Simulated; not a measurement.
# Cr5V3H5, r2SCAN: a self-consistent calculation at fixed positions

Program: an electronic-structure code (development build), plane waves with its own PAW datasets. The system is an isolated atom, molecule or cluster in a periodic box.

## Input

Lengths are in Å, energies in eV and positions fractional. Keys for the starting density, mixing and convergence are left out.

```yaml
crystal:
  lattice:
    - [14.5451, 0.0, 0.0]
    - [0.0, 16.351303, 0.0]
    - [0.0, 0.0, 15.24589]
  atoms:
    - { symbol: Cr, position: [0.501436362, 0.502527644, 0.482554262] }
    - { symbol: Cr, position: [0.483970222, 0.393404762, 0.371035993] }
    - { symbol: Cr, position: [0.592267303, 0.45005835, 0.622206656] }
    - { symbol: V, position: [0.611087313, 0.608669662, 0.561136287] }
    - { symbol: V, position: [0.479483152, 0.345952476, 0.545131127] }
    - { symbol: H, position: [0.508814062, 0.563307991, 0.628964007] }
    - { symbol: H, position: [0.584870275, 0.394000538, 0.476866519] }
    - { symbol: H, position: [0.607053631, 0.569887661, 0.443770093] }
    - { symbol: Cr, position: [0.52209383, 0.654047524, 0.400276193] }
    - { symbol: Cr, position: [0.396910543, 0.473116498, 0.622508076] }
    - { symbol: V, position: [0.420398732, 0.631601748, 0.561063868] }
    - { symbol: H, position: [0.388912687, 0.414631219, 0.475786632] }
    - { symbol: H, position: [0.412363492, 0.587335679, 0.442171525] }
kpoints:
  mp_grid: { grid: [1, 1, 1], shift: [0.0, 0.0, 0.0] }
magnetization:
  spin_polarized: false
scf:
  occupations: { method: fermi_dirac }
  lower_state_search: "off"
hamiltonian:
  pseudopotentials: { kind: paw }
  xc: r2scan
basis:
  ecutwfc: 500
```

## Result

- Free energy: -25711.4409 eV per cell, -1977.8031 eV per atom (its zero depends on the PAW datasets)
- Energy extrapolated to zero smearing: -25710.9947 eV per cell
- Valence electrons: 114
- k-points at the start of the run: 1
- Spin: not polarised

Electrons near each atom are the smooth valence density's integral over a sphere (radii in Å: Cr 1.40, V 1.40, H 0.66). The spheres may overlap, only waves up to 11 Å⁻¹ are summed, and the values aren't ionic charges.

| Atom | Electrons |
|---|---|
| Cr 1 | 13.32 |
| Cr 2 | 12.89 |
| Cr 3 | 12.93 |
| V 4 | 11.85 |
| V 5 | 11.85 |
| H 6 | 0.62 |
| H 7 | 0.58 |
| H 8 | 0.65 |
| Cr 9 | 12.87 |
| Cr 10 | 12.91 |
| V 11 | 11.81 |
| H 12 | 0.58 |
| H 13 | 0.63 |

Long-wave Fourier components of the smooth valence density, as its integral over the cell times exp(-iG·r), in electrons:

| h k l | d, Å | Re | Im |
|---|---|---|---|
| 0 1 0 | 16.351 | -89.2 | 3.48 |
| 0 0 1 | 15.246 | -94.4 | 12.3 |
| 1 0 0 | 14.545 | -101 | 0.35 |
| 0 1 1 | 11.151 | 74.8 | -17.8 |
| 0 1 -1 | 11.151 | 72.1 | 8.33 |
| 1 1 0 | 10.868 | 75.1 | -2.10 |
| 1 -1 0 | 10.868 | 81.9 | 1.38 |
| 1 0 1 | 10.524 | 84.1 | -7.98 |
| 1 0 -1 | 10.524 | 83.5 | 6.90 |
| 1 1 1 | 8.850 | -63.3 | 13.7 |
| 1 1 -1 | 8.850 | -60.3 | -6.56 |
| 1 -1 1 | 8.850 | -66.3 | 4.94 |
| 1 -1 -1 | 8.850 | -69.3 | -9.56 |
| 0 2 0 | 8.176 | 34.5 | -0.82 |

This state isn't known to be the ground state.
